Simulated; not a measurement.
# AuB, a composed functional: a self-consistent calculation at fixed positions

Program: an electronic-structure code (development build), plane waves with its own PAW datasets. The cell is a known structure type with other elements put in, at an estimated volume, with no exact symmetry. It was generated, and needn't be a real material.

## Input

Lengths are in Å, energies in eV and positions fractional. Keys for the starting density, mixing and convergence are left out.

```yaml
crystal:
  lattice:
    - [2.91275694, -0.0017279, -0.00152167]
    - [-0.0017279, 2.91367194, 2.603e-05]
    - [-0.00152167, 2.603e-05, 2.91633987]
  atoms:
    - { symbol: Au, position: [0.033104, 0.025797, 0.025547] }
    - { symbol: B, position: [0.489488, 0.468083, 0.454505] }
kpoints:
  mp_grid: { grid: [6, 6, 6], shift: [0.0, 0.0, 0.0] }
magnetization:
  spin_polarized: false
scf:
  occupations: { method: fermi_dirac, width: 0.0216 }
  lower_state_search: "off"
hamiltonian:
  pseudopotentials: { kind: paw }
  xc:
    exchange: { pbe: { weight: 1.0, kappa: 0.894, mu: 0.2678 } }
    correlation: pbe
basis:
  ecutwfc: 420
```

## Result

- Free energy: -13384.1658 eV per cell, -6692.0829 eV per atom (its zero depends on the PAW datasets)
- Energy extrapolated to zero smearing: -13384.1644 eV per cell
- Valence electrons: 22
- k-points at the start of the run: 112
- Spin: not polarised

Electrons near each atom are the smooth valence density's integral over a sphere (radii in Å: Au 1.40, B 1.15). The spheres may overlap, only waves up to 11 Å⁻¹ are summed, and the values aren't ionic charges.

| Atom | Electrons |
|---|---|
| Au 1 | 18.04 |
| B 2 | 2.51 |

Long-wave Fourier components of the smooth valence density, as its integral over the cell times exp(-iG·r), in electrons:

| h k l | d, Å | Re | Im |
|---|---|---|---|
| 0 0 1 | 2.916 | 10.0 | -2.19 |
| 0 1 0 | 2.914 | 10.0 | -2.10 |
| 1 0 0 | 2.913 | 9.89 | -2.44 |
| 1 0 -1 | 2.062 | 7.84 | -0.45 |
| 0 1 1 | 2.061 | 7.39 | -2.16 |
| 0 1 -1 | 2.061 | 7.85 | -0.05 |
| 1 -1 0 | 2.061 | 7.84 | -0.40 |
| 1 0 1 | 2.060 | 7.29 | -2.53 |
| 1 1 0 | 2.059 | 7.30 | -2.57 |
| 1 -1 -1 | 1.684 | 4.87 | 0.63 |
| 1 -1 1 | 1.683 | 4.78 | -1.05 |
| 1 1 -1 | 1.683 | 4.77 | -1.04 |
| 1 1 1 | 1.681 | 4.23 | -2.60 |
| 0 0 2 | 1.458 | 3.30 | -1.08 |

This state isn't known to be the ground state.
